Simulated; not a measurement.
# Re2O4, LDA +U: a self-consistent calculation at fixed positions

Program: an electronic-structure code (development build), plane waves with its own PAW datasets. The cell is a known structure type with other elements put in, at an estimated volume. It was generated, and needn't be a real material.

## Input

Lengths are in Å, energies in eV and positions fractional. Keys for the starting density, mixing and convergence are left out.

```yaml
crystal:
  lattice:
    - [4.60988687, 0.0, 0.0]
    - [0.0, 4.60988687, 0.0]
    - [0.0, 0.0, 3.03031686]
  atoms:
    - { symbol: Re, position: [0.0, 0.0, 0.0], spin: 3.0 }
    - { symbol: Re, position: [0.5, 0.5, 0.5], spin: 3.0 }
    - { symbol: O, position: [0.304, 0.304, 0.0] }
    - { symbol: O, position: [0.696, 0.696, 0.0] }
    - { symbol: O, position: [0.804, 0.196, 0.5] }
    - { symbol: O, position: [0.196, 0.804, 0.5] }
kpoints:
  mp_grid: { grid: [4, 4, 6], shift: [0.0, 0.0, 0.0] }
magnetization:
  spin_polarized: true
scf:
  occupations: { method: fermi_dirac, width: 0.0354 }
hamiltonian:
  pseudopotentials: { kind: paw }
  xc: lda
  hubbard:
    projectors: all-electron-ortho-atomic
    sites: [{ species: Re, l: d, u_eff: 3.15 }]
basis:
  ecutwfc: 420
```

## Result

- Free energy: -23428.1275 eV per cell, -3904.6879 eV per atom (its zero depends on the PAW datasets)
- Energy extrapolated to zero smearing: -23428.1262 eV per cell
- Valence electrons: 54
- k-points at the start of the run: 52 (the crystal's symmetry wasn't imposed)
- Spin: collinear
- Total spin moment of the cell: about 0.0 μB

Electrons near each atom are the smooth valence density's integral over a sphere (radii in Å: Re 1.40, O 0.95). The spheres may overlap, only waves up to 11 Å⁻¹ are summed, and the values aren't ionic charges. The spin moments are the program's own, from other spheres that don't overlap.

| Atom | Electrons | Spin moment, μB |
|---|---|---|
| Re 1 | 14.34 | -1.23 |
| Re 2 | 14.34 | 1.23 |
| O 3 | 5.85 | 0.07 |
| O 4 | 5.85 | 0.07 |
| O 5 | 5.85 | -0.07 |
| O 6 | 5.85 | -0.07 |

Long-wave Fourier components of the smooth valence density, as its integral over the cell times exp(-iG·r), in electrons:

| h k l | d, Å | Re | Im |
|---|---|---|---|
| 1 1 0 | 3.260 | 19.5 | 0.00 |
| 1 -1 0 | 3.260 | 19.5 | 0.00 |
| 0 1 1 | 2.532 | 8.16 | 0.00 |
| 0 1 -1 | 2.532 | 8.16 | 0.00 |
| 1 0 1 | 2.532 | 8.16 | 0.00 |
| 1 0 -1 | 2.532 | 8.16 | 0.00 |
| 0 2 0 | 2.305 | 0.66 | 0.00 |
| 2 0 0 | 2.305 | 0.66 | 0.00 |
| 1 1 1 | 2.219 | -12.2 | 0.00 |
| 1 1 -1 | 2.219 | -12.2 | 0.00 |
| 1 -1 1 | 2.219 | 12.2 | 0.00 |
| 1 -1 -1 | 2.219 | 12.2 | 0.00 |
| 1 2 0 | 2.062 | 7.45 | 0.00 |
| 1 -2 0 | 2.062 | -7.45 | 0.00 |

This state isn't known to be the ground state.
